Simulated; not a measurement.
# Pd3YbBRhHg2, r2SCAN +U: a self-consistent calculation at fixed positions

Program: an electronic-structure code (development build), plane waves with its own PAW datasets. The cell is a stack of two films. It was generated, and needn't be a real material.

## Input

Lengths are in Å, energies in eV and positions fractional. Keys for the starting density, mixing and convergence are left out.

```yaml
crystal:
  lattice:
    - [4.446946, -0.044264, -0.029045]
    - [-0.044264, 4.304327, -0.035461]
    - [-0.049045, -0.05988, 7.375545]
  atoms:
    - { symbol: Pd, position: [0.287232, 0.364217, 0.385865] }
    - { symbol: Pd, position: [0.3007, 0.878036, 0.129782] }
    - { symbol: Pd, position: [0.796782, 0.876164, 0.38425] }
    - { symbol: Yb, position: [0.796629, 0.386664, 0.123161] }
    - { symbol: B, position: [0.298243, 0.863683, 0.366632] }
    - { symbol: Rh, position: [0.269647, 0.373531, 0.849055] }
    - { symbol: Hg, position: [0.269036, 0.875438, 0.632862] }
    - { symbol: Hg, position: [0.760989, 0.378855, 0.624329] }
kpoints:
  mp_grid: { grid: [4, 4, 3], shift: [0.5, 0.5, 0.5] }
magnetization:
  spin_polarized: true
scf:
  occupations: { method: fermi_dirac }
hamiltonian:
  pseudopotentials: { kind: paw }
  xc: r2scan
  hubbard:
    projectors: all-electron-ortho-atomic
    sites:
      - { species: Pd, l: d, u_eff: 1.89 }
      - { species: Rh, l: d, u_eff: 2.83 }
      - { species: Yb, l: f, u_eff: 7.2 }
basis:
  ecutwfc: 500
```

## Result

- Free energy: -68986.8339 eV per cell, -8623.3542 eV per atom (its zero depends on the PAW datasets)
- Energy extrapolated to zero smearing: -68986.7992 eV per cell
- Valence electrons: 138
- k-points at the start of the run: 24
- Spin: collinear
- Total spin moment of the cell: about 0.9 μB

Electrons near each atom are the smooth valence density's integral over a sphere (radii in Å: Pd 1.40, Yb 1.40, B 1.15, Rh 1.40, Hg 1.40). The spheres may overlap, only waves up to 11 Å⁻¹ are summed, and the values aren't ionic charges. The spin moments are the program's own, from other spheres that don't overlap.

| Atom | Electrons | Spin moment, μB |
|---|---|---|
| Pd 1 | 17.61 | 0.02 |
| Pd 2 | 17.69 | 0.01 |
| Pd 3 | 17.57 | 0.00 |
| Yb 4 | 22.19 | 0.00 |
| B 5 | 3.85 | 0.00 |
| Rh 6 | 16.18 | 0.84 |
| Hg 7 | 18.97 | 0.01 |
| Hg 8 | 18.70 | 0.00 |

Long-wave Fourier components of the smooth valence density, as its integral over the cell times exp(-iG·r), in electrons:

| h k l | d, Å | Re | Im |
|---|---|---|---|
| 0 0 1 | 7.374 | -15.6 | -12.4 |
| 1 0 0 | 4.446 | -1.12 | -10.6 |
| 0 1 0 | 4.303 | -12.0 | -11.3 |
| 1 0 -1 | 3.830 | -12.1 | -0.07 |
| 1 0 1 | 3.785 | 12.6 | -5.33 |
| 0 1 -1 | 3.744 | -14.9 | -1.86 |
| 0 1 1 | 3.690 | -3.44 | -13.0 |
| 0 0 2 | 3.687 | -2.67 | -20.3 |
| 1 -1 0 | 3.124 | -15.8 | -13.8 |
| 1 1 0 | 3.061 | 9.37 | -18.2 |
| 1 -1 1 | 2.879 | -10.4 | -5.06 |
| 1 -1 -1 | 2.874 | -16.2 | -0.90 |
| 1 0 -2 | 2.857 | -14.9 | 6.90 |
| 1 1 -1 | 2.848 | 1.15 | -18.2 |

This state isn't known to be the ground state.
